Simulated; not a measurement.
# Li2Nb4O8, r2SCAN: a self-consistent calculation at fixed positions

Program: an electronic-structure code (development build), plane waves with its own PAW datasets. The cell is a known structure type with other elements put in, at an estimated volume. It was generated, and needn't be a real material.

## Input

Lengths are in Å, energies in eV and positions fractional. Keys for the starting density, mixing and convergence are left out.

```yaml
crystal:
  lattice:
    - [0.0, 4.20688964, 4.20688964]
    - [4.20688964, 0.0, 4.20688964]
    - [4.20688964, 4.20688964, 0.0]
  atoms:
    - { symbol: Li, position: [0.0, 0.0, 0.0] }
    - { symbol: Li, position: [0.25, 0.25, 0.25] }
    - { symbol: Nb, position: [0.625, 0.625, 0.625] }
    - { symbol: Nb, position: [0.125, 0.625, 0.625] }
    - { symbol: Nb, position: [0.625, 0.625, 0.125] }
    - { symbol: Nb, position: [0.625, 0.125, 0.625] }
    - { symbol: O, position: [0.3876, 0.3876, 0.3876] }
    - { symbol: O, position: [0.4128, 0.8624, 0.8624] }
    - { symbol: O, position: [0.3876, 0.3876, 0.8372] }
    - { symbol: O, position: [0.8624, 0.4128, 0.8624] }
    - { symbol: O, position: [0.8372, 0.3876, 0.3876] }
    - { symbol: O, position: [0.8624, 0.8624, 0.8624] }
    - { symbol: O, position: [0.3876, 0.8372, 0.3876] }
    - { symbol: O, position: [0.8624, 0.8624, 0.4128] }
kpoints:
  mp_grid: { grid: [4, 4, 4], shift: [0.0, 0.0, 0.0] }
magnetization:
  spin_polarized: false
scf:
  occupations: { method: fermi_dirac, width: 0.0145 }
  lower_state_search: "off"
hamiltonian:
  pseudopotentials: { kind: paw }
  xc: r2scan
basis:
  ecutwfc: 500
```

## Result

- Free energy: -23224.7040 eV per cell, -1658.9074 eV per atom (its zero depends on the PAW datasets)
- Energy extrapolated to zero smearing: -23224.7009 eV per cell
- Valence electrons: 106
- k-points at the start of the run: 8
- Spin: not polarised

Electrons near each atom are the smooth valence density's integral over a sphere (radii in Å: Li 1.40, Nb 1.40, O 0.95). The spheres may overlap, only waves up to 11 Å⁻¹ are summed, and the values aren't ionic charges.

| Atom | Electrons |
|---|---|
| Li 1 | 3.35 |
| Li 2 | 3.35 |
| Nb 3 | 12.34 |
| Nb 4 | 12.34 |
| Nb 5 | 12.34 |
| Nb 6 | 12.34 |
| O 7 | 5.92 |
| O 8 | 5.92 |
| O 9 | 5.92 |
| O 10 | 5.92 |
| O 11 | 5.92 |
| O 12 | 5.92 |
| O 13 | 5.92 |
| O 14 | 5.92 |

Long-wave Fourier components of the smooth valence density, as its integral over the cell times exp(-iG·r), in electrons:

| h k l | d, Å | Re | Im |
|---|---|---|---|
| 0 0 1 | 4.858 | -15.0 | 15.0 |
| 0 1 0 | 4.858 | -15.0 | 15.0 |
| 1 0 0 | 4.858 | -15.0 | 15.0 |
| 1 1 1 | 4.858 | -15.0 | -15.0 |
| 1 2 1 | 2.975 | 4.51 | 0.00 |
| 2 1 1 | 2.975 | 4.51 | 0.00 |
| 0 1 -1 | 2.975 | 4.51 | 0.00 |
| 1 0 -1 | 2.975 | 4.51 | 0.00 |
| 1 1 2 | 2.975 | 4.51 | 0.00 |
| 1 -1 0 | 2.975 | 4.51 | 0.00 |
| 0 1 2 | 2.537 | 8.67 | 8.67 |
| 0 2 1 | 2.537 | 8.67 | 8.67 |
| 1 0 2 | 2.537 | 8.67 | 8.67 |
| 1 1 -1 | 2.537 | 8.67 | -8.67 |

This state isn't known to be the ground state.
